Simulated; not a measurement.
# Sb2Ti2O6, PBEsol +U: a self-consistent calculation at fixed positions

Program: an electronic-structure code (development build), plane waves with its own PAW datasets. The cell is a known structure type with other elements put in, at an estimated volume. It was generated, and needn't be a real material.

## Input

Lengths are in Å, energies in eV and positions fractional. Keys for the starting density, mixing and convergence are left out.

```yaml
crystal:
  lattice:
    - [2.38616056, -1.75923254, -4.38398934]
    - [0.0, 2.96456568, -4.38398934]
    - [3.48268755, 1.75923254, 4.38398934]
  atoms:
    - { symbol: Sb, position: [0.342, 0.342, 0.026] }
    - { symbol: Sb, position: [0.658, 0.658, 0.974] }
    - { symbol: Ti, position: [0.156, 0.156, 0.468] }
    - { symbol: Ti, position: [0.844, 0.844, 0.532] }
    - { symbol: O, position: [0.54, 0.97, 0.77] }
    - { symbol: O, position: [0.26, 0.54, 0.77] }
    - { symbol: O, position: [0.97, 0.26, 0.77] }
    - { symbol: O, position: [0.46, 0.03, 0.23] }
    - { symbol: O, position: [0.74, 0.46, 0.23] }
    - { symbol: O, position: [0.03, 0.74, 0.23] }
kpoints:
  mp_grid: { grid: [4, 4, 4], shift: [0.0, 0.0, 0.0] }
magnetization:
  spin_polarized: false
scf:
  occupations: { method: fermi_dirac }
  lower_state_search: "off"
hamiltonian:
  pseudopotentials: { kind: paw }
  xc: pbesol
  hubbard:
    projectors: all-electron-ortho-atomic
    sites: [{ species: Ti, l: d, u: 7.39, j: 0.63 }]
basis:
  ecutwfc: 420
```

## Result

- Free energy: -21117.3386 eV per cell, -2111.7339 eV per atom (its zero depends on the PAW datasets)
- Energy extrapolated to zero smearing: -21117.2752 eV per cell
- Valence electrons: 90
- k-points at the start of the run: 14
- Spin: not polarised

Electrons near each atom are the smooth valence density's integral over a sphere (radii in Å: Sb 1.40, Ti 1.40, O 0.95). The spheres may overlap, only waves up to 11 Å⁻¹ are summed, and the values aren't ionic charges.

| Atom | Electrons |
|---|---|
| Sb 1 | 13.83 |
| Sb 2 | 13.83 |
| Ti 3 | 11.02 |
| Ti 4 | 11.02 |
| O 5 | 5.78 |
| O 6 | 5.78 |
| O 7 | 5.78 |
| O 8 | 5.78 |
| O 9 | 5.78 |
| O 10 | 5.78 |

Eigenvalues of the Hubbard occupation matrices (for one spin):

- Ti 3 3d: 0.06 0.06 0.13 0.13 0.86
- Ti 4 3d: 0.06 0.06 0.13 0.13 0.86

Long-wave Fourier components of the smooth valence density, as its integral over the cell times exp(-iG·r), in electrons:

| h k l | d, Å | Re | Im |
|---|---|---|---|
| 0 0 1 | 5.011 | 8.71 | 0.00 |
| 1 0 0 | 4.384 | -2.53 | 0.00 |
| 0 1 0 | 4.384 | -2.53 | 0.00 |
| 1 1 -1 | 4.384 | -2.53 | 0.00 |
| 1 0 -1 | 3.913 | -20.7 | 0.00 |
| 0 1 -1 | 3.913 | -20.7 | 0.00 |
| 1 1 0 | 3.913 | -20.7 | 0.00 |
| 1 0 1 | 2.906 | -16.7 | 0.00 |
| 1 1 -2 | 2.906 | -16.7 | 0.00 |
| 0 1 1 | 2.906 | -16.7 | 0.00 |
| 1 -1 0 | 2.646 | 18.3 | 0.00 |
| 2 1 -1 | 2.646 | 18.3 | 0.00 |
| 1 2 -1 | 2.646 | 18.3 | 0.00 |
| 0 1 -2 | 2.514 | -1.95 | 0.00 |

A later search on this cell and these settings reached a lower state, so the state above isn't the ground state.
